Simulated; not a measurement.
# K4HgP2, r2SCAN: a self-consistent calculation at fixed positions

Program: an electronic-structure code (development build), plane waves with its own PAW datasets. The cell is strained, with displaced atoms. It was generated, and needn't be a real material.

## Input

Lengths are in Å, energies in eV and positions fractional. Keys for the starting density, mixing and convergence are left out.

```yaml
crystal:
  lattice:
    - [2.802427, 4.936865, 0.07198]
    - [-2.802491, 4.936902, 0.033689]
    - [0.060737, -3.194514, 8.892505]
  atoms:
    - { symbol: K, position: [0.365402, 0.343015, 0.173717] }
    - { symbol: K, position: [0.611983, 0.628241, 0.800743] }
    - { symbol: Hg, position: [0.039434, 0.027556, 0.99475] }
    - { symbol: P, position: [0.088419, 0.046028, 0.262321] }
    - { symbol: P, position: [0.906452, 0.848454, 0.730553] }
    - { symbol: K, position: [0.249518, 0.183843, 0.607757] }
    - { symbol: K, position: [0.743639, 0.79329, 0.390021] }
kpoints:
  mp_grid: { grid: [4, 4, 2], shift: [0.0, 0.0, 0.0] }
magnetization:
  spin_polarized: false
scf:
  occupations: { method: fermi_dirac }
  lower_state_search: "off"
hamiltonian:
  pseudopotentials: { kind: paw }
  xc: r2scan
basis:
  ecutwfc: 500
```

## Result

- Free energy: -21518.6158 eV per cell, -3074.0880 eV per atom (its zero depends on the PAW datasets)
- Energy extrapolated to zero smearing: -21518.6150 eV per cell
- Valence electrons: 66
- k-points at the start of the run: 20
- Spin: not polarised

Electrons near each atom are the smooth valence density's integral over a sphere (radii in Å: K 1.40, Hg 1.40, P 1.39). The spheres may overlap, only waves up to 11 Å⁻¹ are summed, and the values aren't ionic charges.

| Atom | Electrons |
|---|---|
| K 1 | 7.85 |
| K 2 | 7.87 |
| Hg 3 | 18.70 |
| P 4 | 4.38 |
| P 5 | 4.41 |
| K 6 | 7.86 |
| K 7 | 7.86 |

Long-wave Fourier components of the smooth valence density, as its integral over the cell times exp(-iG·r), in electrons:

| h k l | d, Å | Re | Im |
|---|---|---|---|
| 0 0 1 | 8.926 | 11.5 | 1.01 |
| 1 1 -1 | 4.836 | 15.3 | -5.63 |
| 1 0 0 | 4.814 | 12.1 | -4.66 |
| 0 1 0 | 4.795 | 17.9 | -1.36 |
| 1 1 0 | 4.664 | 3.21 | -7.10 |
| 0 1 -1 | 4.582 | 14.0 | -2.94 |
| 1 0 -1 | 4.547 | 15.2 | -4.65 |
| 0 0 2 | 4.463 | 2.47 | -0.69 |
| 1 0 1 | 3.983 | 7.64 | -4.83 |
| 0 1 1 | 3.938 | 3.51 | -5.11 |
| 1 1 -2 | 3.933 | 3.64 | -7.82 |
| 1 1 1 | 3.669 | 29.5 | -3.74 |
| 0 1 -2 | 3.607 | 32.4 | -4.82 |
| 1 0 -2 | 3.565 | 31.6 | -5.20 |

This state isn't known to be the ground state.
